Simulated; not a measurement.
# Ag5Ba2LaS6, r2SCAN: a self-consistent calculation at fixed positions

Program: an electronic-structure code (development build), plane waves with its own PAW datasets. The cell is a known structure type with other elements put in, at an estimated volume, with no exact symmetry. It was generated, and needn't be a real material.

## Input

Lengths are in Å, energies in eV and positions fractional. Keys for the starting density, mixing and convergence are left out.

```yaml
crystal:
  lattice:
    - [0.03558055, 4.17655157, -0.01081824]
    - [7.08209558, -2.02976417, -0.06416753]
    - [1.07167059, 0.03649266, -11.29935397]
  atoms:
    - { symbol: Ag, position: [0.014337, 0.058103, 0.753957] }
    - { symbol: Ag, position: [0.970285, 0.952714, 0.247084] }
    - { symbol: Ag, position: [0.983417, 0.012742, 0.994838] }
    - { symbol: Ba, position: [0.241238, 0.520863, 0.303417] }
    - { symbol: Ba, position: [0.787832, 0.459473, 0.705047] }
    - { symbol: La, position: [0.500385, 0.004911, 0.488376] }
    - { symbol: S, position: [0.170908, 0.346944, 0.897946] }
    - { symbol: S, position: [0.839664, 0.674879, 0.093601] }
    - { symbol: S, position: [0.114898, 0.272689, 0.544617] }
    - { symbol: S, position: [0.870997, 0.732621, 0.44019] }
    - { symbol: Ag, position: [0.364402, 0.686018, 0.980064] }
    - { symbol: Ag, position: [0.700375, 0.288967, 0.052939] }
    - { symbol: S, position: [0.41834, 0.815496, 0.743436] }
    - { symbol: S, position: [0.597484, 0.168345, 0.262864] }
kpoints:
  mp_grid: { grid: [5, 3, 2], shift: [0.5, 0.5, 0.0] }
magnetization:
  spin_polarized: false
scf:
  occupations: { method: cold, width: 0.1852 }
  lower_state_search: "off"
hamiltonian:
  pseudopotentials: { kind: paw }
  xc: r2scan
basis:
  ecutwfc: 500
```

## Result

- Free energy: -61664.7590 eV per cell, -4404.6256 eV per atom (its zero depends on the PAW datasets)
- Energy extrapolated to zero smearing: -61664.7590 eV per cell
- Valence electrons: 162
- k-points at the start of the run: 16
- Spin: not polarised

Electrons near each atom are the smooth valence density's integral over a sphere (radii in Å: Ag 1.40, Ba 1.40, La 1.40, S 1.32). The spheres may overlap, only waves up to 11 Å⁻¹ are summed, and the values aren't ionic charges.

| Atom | Electrons |
|---|---|
| Ag 1 | 18.01 |
| Ag 2 | 18.07 |
| Ag 3 | 18.07 |
| Ba 4 | 7.36 |
| Ba 5 | 7.38 |
| La 6 | 8.16 |
| S 7 | 5.38 |
| S 8 | 5.42 |
| S 9 | 5.41 |
| S 10 | 5.42 |
| Ag 11 | 18.10 |
| Ag 12 | 18.04 |
| S 13 | 5.27 |
| S 14 | 5.45 |

Long-wave Fourier components of the smooth valence density, as the integral over the cell of the density times exp(-iG·r), in electrons:

| h k l | d, Å | Re | Im |
|---|---|---|---|
| 0 0 1 | 11.288 | 37.1 | -3.90 |
| 0 1 0 | 7.061 | 30.7 | -3.92 |
| 0 1 1 | 6.288 | 5.67 | -1.06 |
| 0 1 -1 | 5.724 | -5.22 | 0.39 |
| 0 0 2 | 5.644 | 10.3 | -1.82 |
| 0 1 2 | 4.651 | -24.2 | 4.03 |
| 0 1 -2 | 4.201 | -2.55 | -0.17 |
| 1 0 0 | 4.022 | 28.6 | 6.30 |
| 1 -1 0 | 3.987 | 17.1 | 12.2 |
| 1 0 1 | 3.831 | 14.8 | 5.56 |
| 1 -1 -1 | 3.789 | 13.0 | 5.66 |
| 0 0 3 | 3.763 | 31.5 | -8.15 |
| 1 0 -1 | 3.748 | -5.22 | 2.00 |
| 1 -1 1 | 3.731 | -8.17 | 10.2 |

This state isn't known to be the ground state.
